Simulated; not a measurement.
# Ni2Si2Yb, a composed functional: a self-consistent calculation at fixed positions

Program: an electronic-structure code (development build), plane waves with its own PAW datasets. The cell is strained, with displaced atoms. It was generated, and needn't be a real material.

## Input

Lengths are in Å, energies in eV and positions fractional. Keys for the starting density, mixing and convergence are left out.

```yaml
crystal:
  lattice:
    - [-0.018372, 3.854642, 0.005523]
    - [3.964739, -0.018372, 0.037401]
    - [1.927569, 1.9114, -4.814097]
  symmetry: { detect: false, time_reversal: true }
  atoms:
    - { symbol: Ni, position: [0.768143, 0.244523, 0.461343], spin: 2.0 }
    - { symbol: Ni, position: [0.230714, 0.747684, 0.52161], spin: 2.0 }
    - { symbol: Si, position: [0.375194, 0.375144, 0.220112] }
    - { symbol: Si, position: [0.632728, 0.658881, 0.74281] }
    - { symbol: Yb, position: [0.046326, 0.973128, 0.976328], spin: 1.0 }
kpoints:
  mp_grid: { grid: [5, 5, 4], shift: [0.5, 0.5, 0.5] }
magnetization:
  spin_polarized: true
scf:
  occupations: { method: fermi_dirac }
  lower_state_search: standard
hamiltonian:
  pseudopotentials: { kind: paw }
  xc:
    exchange: { pbe: { weight: 1.0, kappa: 0.988, mu: 0.2417 } }
    correlation: { pbe: 1.0 }
basis:
  ecutwfc: 420
```

## Result

- Free energy: -26815.2576 eV per cell, -5363.0515 eV per atom (its zero depends on the PAW datasets)
- Energy extrapolated to zero smearing: -26815.1643 eV per cell
- Valence electrons: 68
- k-points at the start of the run: 50
- Spin: collinear, with every site's spin moment under 0.01 μB

Electrons near each atom are the smooth valence density's integral over a sphere (radii in Å: Ni 1.38, Si 1.40, Yb 1.40). The spheres may overlap, only waves up to 11 Å⁻¹ are summed, and the values aren't ionic charges.

| Atom | Electrons |
|---|---|
| Ni 1 | 18.01 |
| Ni 2 | 18.02 |
| Si 3 | 3.79 |
| Si 4 | 3.97 |
| Yb 5 | 22.16 |

Long-wave Fourier components of the smooth valence density, as its integral over the cell times exp(-iG·r), in electrons:

| h k l | d, Å | Re | Im |
|---|---|---|---|
| 0 0 1 | 4.835 | -11.0 | 1.37 |
| 0 1 0 | 3.692 | 16.2 | 3.36 |
| 0 1 1 | 3.644 | 8.57 | 5.23 |
| 1 0 0 | 3.584 | 18.5 | -5.14 |
| 1 0 1 | 3.577 | 17.4 | -2.70 |
| 1 -1 0 | 2.777 | -10.3 | -6.23 |
| 1 1 1 | 2.751 | -8.77 | -1.75 |
| 0 1 -1 | 2.524 | 19.9 | -0.02 |
| 0 1 2 | 2.478 | 22.6 | 7.75 |
| 1 0 -1 | 2.476 | 6.26 | -5.87 |
| 1 0 2 | 2.469 | 8.61 | -0.50 |
| 1 -1 1 | 2.419 | 37.5 | -3.54 |
| 0 0 2 | 2.417 | 34.8 | 6.30 |
| 1 1 0 | 2.406 | 37.7 | -1.02 |

This state isn't known to be the ground state.
